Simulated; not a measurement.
# Cr3P3Re3, PBE: a self-consistent calculation at fixed positions

Program: an electronic-structure code (development build), plane waves with its own PAW datasets. The cell is a known structure type with other elements put in, at an estimated volume. It was generated, and needn't be a real material.

## Input

Lengths are in Å, energies in eV and positions fractional. Keys for the starting density, mixing and convergence are left out.

```yaml
crystal:
  lattice:
    - [6.327309, 0.0, 0.0]
    - [-3.163654, 5.479611, 0.0]
    - [0.0, 0.0, 3.252338]
  atoms:
    - { symbol: Cr, position: [0.2536, 0.0, 0.0] }
    - { symbol: Cr, position: [0.7464, 0.7464, 0.0] }
    - { symbol: Cr, position: [0.0, 0.2536, 0.0] }
    - { symbol: P, position: [0.3333, 0.6667, 0.0] }
    - { symbol: P, position: [0.6667, 0.3333, 0.0] }
    - { symbol: Re, position: [0.5937, 0.0, 0.5] }
    - { symbol: Re, position: [0.4063, 0.4063, 0.5] }
    - { symbol: Re, position: [0.0, 0.5937, 0.5] }
    - { symbol: P, position: [0.0, 0.0, 0.5] }
kpoints:
  mp_grid: { grid: [4, 4, 6], shift: [0.0, 0.0, 0.0] }
magnetization:
  spin_polarized: false
scf:
  occupations: { method: fermi_dirac, width: 0.0396 }
  lower_state_search: "off"
hamiltonian:
  pseudopotentials: { kind: paw }
  xc: pbe
basis:
  ecutwfc: 420
```

## Result

- Free energy: -45004.9312 eV per cell, -5000.5479 eV per atom (its zero depends on the PAW datasets)
- Energy extrapolated to zero smearing: -45004.8963 eV per cell
- Valence electrons: 102
- k-points at the start of the run: 28
- Spin: not polarised

Electrons near each atom are the smooth valence density's integral over a sphere (radii in Å: Cr 1.40, P 1.39, Re 1.40). The spheres may overlap, only waves up to 11 Å⁻¹ are summed, and the values aren't ionic charges.

| Atom | Electrons |
|---|---|
| Cr 1 | 14.15 |
| Cr 2 | 14.15 |
| Cr 3 | 14.15 |
| P 4 | 5.45 |
| P 5 | 5.45 |
| Re 6 | 13.83 |
| Re 7 | 13.83 |
| Re 8 | 13.83 |
| P 9 | 5.69 |

Long-wave Fourier components of the smooth valence density, as its integral over the cell times exp(-iG·r), in electrons:

| h k l | d, Å | Re | Im |
|---|---|---|---|
| 1 0 0 | 5.480 | 3.57 | 0.00 |
| 0 1 0 | 5.480 | 3.57 | 0.00 |
| 1 -1 0 | 5.480 | 3.57 | 0.00 |
| 0 0 1 | 3.252 | 5.10 | 0.00 |
| 1 1 0 | 3.164 | -15.4 | -2.33 |
| 1 -2 0 | 3.164 | -15.4 | -2.33 |
| 2 -1 0 | 3.164 | -15.4 | 2.33 |
| 0 1 1 | 2.797 | 10.6 | 0.00 |
| 0 1 -1 | 2.797 | 10.6 | 0.00 |
| 1 0 1 | 2.797 | 10.6 | 0.00 |
| 1 0 -1 | 2.797 | 10.6 | 0.00 |
| 1 -1 1 | 2.797 | 10.6 | 0.00 |
| 1 -1 -1 | 2.797 | 10.6 | 0.00 |
| 2 0 0 | 2.740 | 4.25 | 0.00 |

This state isn't known to be the ground state.
